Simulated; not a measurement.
# Mo2Zn2N8, r2SCAN: a self-consistent calculation at fixed positions

Program: an electronic-structure code (development build), plane waves with its own PAW datasets. The cell is a known structure type with other elements put in, then strained and with its atoms displaced. It was generated, and needn't be a real material.

## Input

Lengths are in Å, energies in eV and positions fractional. Keys for the starting density, mixing and convergence are left out.

```yaml
crystal:
  lattice:
    - [4.777547, 0.022554, 0.018794]
    - [0.027547, 5.763565, -0.095742]
    - [-0.007444, -0.081819, 4.732838]
  atoms:
    - { symbol: Mo, position: [0.028431, 0.828383, 0.235495] }
    - { symbol: Mo, position: [0.007521, 0.160698, 0.742093] }
    - { symbol: Zn, position: [0.486419, 0.693096, 0.774246] }
    - { symbol: Zn, position: [0.486953, 0.341532, 0.220763] }
    - { symbol: "N", position: [0.260298, 0.627704, 0.387658] }
    - { symbol: "N", position: [0.741246, 0.63143, 0.122474] }
    - { symbol: "N", position: [0.748444, 0.381106, 0.578562] }
    - { symbol: "N", position: [0.260364, 0.35324, 0.868308] }
    - { symbol: "N", position: [0.762498, 0.936637, 0.579975] }
    - { symbol: "N", position: [0.236482, 0.92302, 0.911257] }
    - { symbol: "N", position: [0.233682, 0.075596, 0.433363] }
    - { symbol: "N", position: [0.827346, 0.113576, 0.055281] }
kpoints:
  mp_grid: { grid: [4, 3, 4], shift: [0.5, 0.5, 0.0] }
magnetization:
  spin_polarized: false
scf:
  occupations: { method: fermi_dirac }
  lower_state_search: "off"
hamiltonian:
  pseudopotentials: { kind: paw }
  xc: r2scan
basis:
  ecutwfc: 500
```

## Result

- Free energy: -19649.8633 eV per cell, -1637.4886 eV per atom (its zero depends on the PAW datasets)
- Energy extrapolated to zero smearing: -19649.7165 eV per cell
- Valence electrons: 92
- k-points at the start of the run: 24
- Spin: not polarised

Electrons near each atom are the smooth valence density's integral over a sphere (radii in Å: Mo 1.40, Zn 1.40, N 1.02). The spheres may overlap, only waves up to 11 Å⁻¹ are summed, and the values aren't ionic charges.

| Atom | Electrons |
|---|---|
| Mo 1 | 14.04 |
| Mo 2 | 14.88 |
| Zn 3 | 11.68 |
| Zn 4 | 11.60 |
| N 5 | 4.91 |
| N 6 | 4.78 |
| N 7 | 4.61 |
| N 8 | 4.94 |
| N 9 | 4.77 |
| N 10 | 5.02 |
| N 11 | 4.93 |
| N 12 | 5.01 |

Long-wave Fourier components of the smooth valence density, as its integral over the cell times exp(-iG·r), in electrons:

| h k l | d, Å | Re | Im |
|---|---|---|---|
| 0 1 0 | 5.761 | 5.43 | 0.16 |
| 1 0 0 | 4.777 | 3.23 | -4.60 |
| 0 0 1 | 4.731 | 2.79 | 0.63 |
| 0 1 -1 | 3.718 | -4.38 | -3.39 |
| 1 1 0 | 3.695 | 21.4 | -3.37 |
| 1 -1 0 | 3.660 | 18.5 | 0.49 |
| 0 1 1 | 3.597 | 2.61 | 4.48 |
| 1 0 1 | 3.366 | -1.50 | -0.72 |
| 1 0 -1 | 3.357 | -1.31 | -0.31 |
| 1 1 -1 | 2.940 | -24.6 | 2.30 |
| 1 -1 1 | 2.929 | -23.5 | -1.07 |
| 1 1 1 | 2.884 | 25.5 | -2.17 |
| 0 2 0 | 2.880 | -11.2 | 0.61 |
| 1 -1 -1 | 2.862 | 30.5 | 0.07 |

This state isn't known to be the ground state.
